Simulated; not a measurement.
# Rb2PbCl6, PBE: a self-consistent calculation at fixed positions

Program: an electronic-structure code (development build), plane waves with its own PAW datasets. The cell is a known structure type with other elements put in, at an estimated volume. It was generated, and needn't be a real material.

## Input

Lengths are in Å, energies in eV and positions fractional. Keys for the starting density, mixing and convergence are left out.

```yaml
crystal:
  lattice:
    - [0.0, 5.143991, 5.143991]
    - [5.143991, 0.0, 5.143991]
    - [5.143991, 5.143991, 0.0]
  atoms:
    - { symbol: Rb, position: [0.25, 0.25, 0.25] }
    - { symbol: Rb, position: [0.75, 0.75, 0.75] }
    - { symbol: Pb, position: [0.0, 0.0, 0.0] }
    - { symbol: Cl, position: [0.76, 0.24, 0.24] }
    - { symbol: Cl, position: [0.24, 0.76, 0.24] }
    - { symbol: Cl, position: [0.24, 0.76, 0.76] }
    - { symbol: Cl, position: [0.76, 0.24, 0.76] }
    - { symbol: Cl, position: [0.24, 0.24, 0.76] }
    - { symbol: Cl, position: [0.76, 0.76, 0.24] }
kpoints:
  mp_grid: { grid: [3, 3, 3], shift: [0.0, 0.0, 0.0] }
magnetization:
  spin_polarized: false
scf:
  occupations: { method: fermi_dirac }
  lower_state_search: "off"
hamiltonian:
  pseudopotentials: { kind: paw }
  xc: pbe
basis:
  ecutwfc: 420
```

## Result

- Free energy: -24929.5820 eV per cell, -2769.9536 eV per atom (its zero depends on the PAW datasets)
- Energy extrapolated to zero smearing: -24929.5820 eV per cell
- Valence electrons: 74
- k-points at the start of the run: 4
- Spin: not polarised

Electrons near each atom are the smooth valence density's integral over a sphere (radii in Å: Rb 1.40, Pb 1.40, Cl 1.28). The spheres may overlap, only waves up to 11 Å⁻¹ are summed, and the values aren't ionic charges.

| Atom | Electrons |
|---|---|
| Rb 1 | 7.43 |
| Rb 2 | 7.43 |
| Pb 3 | 12.13 |
| Cl 4 | 6.22 |
| Cl 5 | 6.22 |
| Cl 6 | 6.22 |
| Cl 7 | 6.22 |
| Cl 8 | 6.22 |
| Cl 9 | 6.22 |

Long-wave Fourier components of the smooth valence density, as its integral over the cell times exp(-iG·r), in electrons:

| h k l | d, Å | Re | Im |
|---|---|---|---|
| 0 0 1 | 5.940 | 13.7 | 0.00 |
| 0 1 0 | 5.940 | 13.7 | 0.00 |
| 1 0 0 | 5.940 | 13.7 | 0.00 |
| 1 1 1 | 5.940 | 13.7 | 0.00 |
| 0 1 1 | 5.144 | 8.91 | 0.00 |
| 1 0 1 | 5.144 | 8.91 | 0.00 |
| 1 1 0 | 5.144 | 8.91 | 0.00 |
| 1 2 1 | 3.637 | 10.2 | 0.00 |
| 2 1 1 | 3.637 | 10.2 | 0.00 |
| 0 1 -1 | 3.637 | 10.2 | 0.00 |
| 1 0 -1 | 3.637 | 10.2 | 0.00 |
| 1 1 2 | 3.637 | 10.2 | 0.00 |
| 1 -1 0 | 3.637 | 10.2 | 0.00 |
| 0 1 2 | 3.102 | 7.17 | 0.00 |

This state isn't known to be the ground state.
